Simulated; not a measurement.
# DyBa7F16, PBE +U: a self-consistent calculation at fixed positions

Program: an electronic-structure code (development build), plane waves with its own PAW datasets. The cell is a crystal's, with a point defect. It was generated, and needn't be a real material.

## Input

Lengths are in Å, energies in eV and positions fractional. Keys for the starting density, mixing and convergence are left out.

```yaml
crystal:
  lattice:
    - [0.0, 6.23021967, 6.23021967]
    - [6.23021967, 0.0, 6.23021967]
    - [6.23021967, 6.23021967, 0.0]
  atoms:
    - { symbol: Dy, position: [0.0, 0.0, 0.0] }
    - { symbol: Ba, position: [0.0, 0.0, 0.5] }
    - { symbol: Ba, position: [0.0, 0.5, 0.0] }
    - { symbol: Ba, position: [0.0, 0.5, 0.5] }
    - { symbol: Ba, position: [0.5, 0.0, 0.0] }
    - { symbol: Ba, position: [0.5, 0.0, 0.5] }
    - { symbol: Ba, position: [0.5, 0.5, 0.0] }
    - { symbol: Ba, position: [0.5, 0.5, 0.5] }
    - { symbol: F, position: [0.127430708, 0.127430708, 0.127430708] }
    - { symbol: F, position: [0.127430708, 0.127430708, 0.617707875] }
    - { symbol: F, position: [0.127430708, 0.617707875, 0.127430708] }
    - { symbol: F, position: [0.125, 0.625, 0.625] }
    - { symbol: F, position: [0.617707875, 0.127430708, 0.127430708] }
    - { symbol: F, position: [0.625, 0.125, 0.625] }
    - { symbol: F, position: [0.625, 0.625, 0.125] }
    - { symbol: F, position: [0.625, 0.625, 0.625] }
    - { symbol: F, position: [0.375, 0.375, 0.375] }
    - { symbol: F, position: [0.375, 0.375, 0.875] }
    - { symbol: F, position: [0.375, 0.875, 0.375] }
    - { symbol: F, position: [0.382292125, 0.872569292, 0.872569292] }
    - { symbol: F, position: [0.875, 0.375, 0.375] }
    - { symbol: F, position: [0.872569292, 0.382292125, 0.872569292] }
    - { symbol: F, position: [0.872569292, 0.872569292, 0.382292125] }
    - { symbol: F, position: [0.872569292, 0.872569292, 0.872569292] }
kpoints:
  mp_grid: { grid: [3, 3, 3], shift: [0.0, 0.0, 0.0] }
magnetization:
  spin_polarized: true
  initial_magnetization: 4.0
scf:
  occupations: { method: fermi_dirac }
hamiltonian:
  pseudopotentials: { kind: paw }
  xc: pbe
  hubbard:
    projectors: all-electron-ortho-atomic
    sites: [{ species: Dy, l: f, u_eff: 3.64 }]
basis:
  ecutwfc: 420
```

## Result

- Free energy: -65233.2845 eV per cell, -2718.0535 eV per atom (its zero depends on the PAW datasets)
- Energy extrapolated to zero smearing: -65233.2838 eV per cell
- Valence electrons: 202
- k-points at the start of the run: 14 (the crystal's symmetry wasn't imposed)
- Spin: collinear

Electrons near each atom are the smooth valence density's integral over a sphere (radii in Å: Dy 1.40, Ba 1.40, F 0.96). The spheres may overlap, only waves up to 11 Å⁻¹ are summed, and the values aren't ionic charges. The spin moments are the program's own, from other spheres that don't overlap.

| Atom | Electrons | Spin moment, μB |
|---|---|---|
| Dy 1 | 17.76 | 3.97 |
| Ba 2 | 7.36 | 0.00 |
| Ba 3 | 7.36 | 0.00 |
| Ba 4 | 7.36 | 0.00 |
| Ba 5 | 7.36 | 0.00 |
| Ba 6 | 7.36 | 0.00 |
| Ba 7 | 7.36 | 0.00 |
| Ba 8 | 7.35 | 0.00 |
| F 9 | 6.69 | 0.00 |
| F 10 | 6.69 | 0.00 |
| F 11 | 6.69 | 0.00 |
| F 12 | 6.70 | 0.00 |
| F 13 | 6.69 | 0.00 |
| F 14 | 6.70 | 0.00 |
| F 15 | 6.70 | 0.00 |
| F 16 | 6.70 | 0.00 |
| F 17 | 6.70 | 0.00 |
| F 18 | 6.70 | 0.00 |
| F 19 | 6.70 | 0.00 |
| F 20 | 6.69 | 0.00 |
| F 21 | 6.70 | 0.00 |
| F 22 | 6.69 | 0.00 |
| F 23 | 6.69 | 0.00 |
| F 24 | 6.69 | 0.00 |

Eigenvalues of the Hubbard occupation matrices (spin up; spin down):

- Dy 1 4f: 1.00 1.00 1.00 1.00 1.00 1.00 1.00; 0.00 0.00 0.00 0.00 1.00 1.00 1.00

Long-wave Fourier components of the smooth valence density, as its integral over the cell times exp(-iG·r), in electrons:

| h k l | d, Å | Re | Im |
|---|---|---|---|
| 0 0 1 | 7.194 | 9.07 | 0.00 |
| 0 1 0 | 7.194 | 9.07 | 0.00 |
| 1 0 0 | 7.194 | 9.07 | 0.00 |
| 1 1 1 | 7.194 | 9.07 | 0.00 |
| 0 1 1 | 6.230 | 8.29 | 0.00 |
| 1 0 1 | 6.230 | 8.29 | 0.00 |
| 1 1 0 | 6.230 | 8.29 | 0.00 |
| 0 1 -1 | 4.405 | 9.88 | 0.00 |
| 1 0 -1 | 4.405 | 9.88 | 0.00 |
| 1 1 2 | 4.405 | 9.88 | 0.00 |
| 1 2 1 | 4.405 | 9.88 | 0.00 |
| 1 -1 0 | 4.405 | 9.88 | 0.00 |
| 2 1 1 | 4.405 | 9.88 | 0.00 |
| 0 1 2 | 3.757 | 9.51 | 0.00 |

This state isn't known to be the ground state. An open f shell has many self-consistent states, and a run often ends in a higher one.
